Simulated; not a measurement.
# B2Y2Au2, a composed functional: a self-consistent calculation at fixed positions

Program: an electronic-structure code (development build), plane waves with its own PAW datasets. The cell is a known structure type with other elements put in, then strained and with its atoms displaced. It was generated, and needn't be a real material.

## Input

Lengths are in Å, energies in eV and positions fractional. Keys for the starting density, mixing and convergence are left out.

```yaml
crystal:
  lattice:
    - [4.206586, 0.000554, -0.000384]
    - [-2.102813, 3.618177, 0.008935]
    - [-0.000675, 0.017767, 7.334111]
  atoms:
    - { symbol: B, position: [0.330872, 0.661055, 0.778671] }
    - { symbol: B, position: [0.67216, 0.335672, 0.258831] }
    - { symbol: "Y", position: [0.005816, 0.998383, 0.005284] }
    - { symbol: "Y", position: [0.00707, 0.998834, 0.508983] }
    - { symbol: Au, position: [0.333429, 0.656481, 0.228195] }
    - { symbol: Au, position: [0.668281, 0.329307, 0.73059] }
kpoints:
  mp_grid: { grid: [5, 5, 3], shift: [0.0, 0.0, 0.0] }
magnetization:
  spin_polarized: false
scf:
  occupations: { method: fermi_dirac }
  lower_state_search: "off"
hamiltonian:
  pseudopotentials: { kind: paw }
  xc: { exchange: r2scan, correlation: pbesol }
basis:
  ecutwfc: 500
```

## Result

- Free energy: -34403.8599 eV per cell, -5733.9766 eV per atom (its zero depends on the PAW datasets)
- Energy extrapolated to zero smearing: -34403.7880 eV per cell
- Valence electrons: 66
- k-points at the start of the run: 38
- Spin: not polarised

Electrons near each atom are the smooth valence density's integral over a sphere (radii in Å: B 1.15, Y 1.40, Au 1.40). The spheres may overlap, only waves up to 11 Å⁻¹ are summed, and the values aren't ionic charges.

| Atom | Electrons |
|---|---|
| B 1 | 2.44 |
| B 2 | 2.44 |
| Y 3 | 8.80 |
| Y 4 | 8.78 |
| Au 5 | 18.04 |
| Au 6 | 18.05 |

Long-wave Fourier components of the smooth valence density, as its integral over the cell times exp(-iG·r), in electrons:

| h k l | d, Å | Re | Im |
|---|---|---|---|
| 0 0 1 | 7.334 | 0.61 | 0.22 |
| 0 0 2 | 3.667 | -17.1 | -7.32 |
| 1 0 0 | 3.637 | -2.52 | -0.44 |
| 1 -1 0 | 3.636 | -2.36 | 0.08 |
| 0 1 0 | 3.618 | -3.23 | -0.53 |
| 1 0 1 | 3.261 | -19.1 | -2.93 |
| 1 -1 -1 | 3.261 | -19.1 | 4.14 |
| 1 0 -1 | 3.256 | 18.7 | -3.37 |
| 1 -1 1 | 3.255 | 19.0 | 2.33 |
| 0 1 1 | 3.251 | 18.3 | 4.21 |
| 0 1 -1 | 3.239 | -18.9 | 2.09 |
| 1 -1 -2 | 2.585 | 18.9 | -2.27 |
| 1 0 2 | 2.585 | 19.1 | 1.02 |
| 0 1 2 | 2.582 | 19.5 | 2.29 |

This state isn't known to be the ground state.
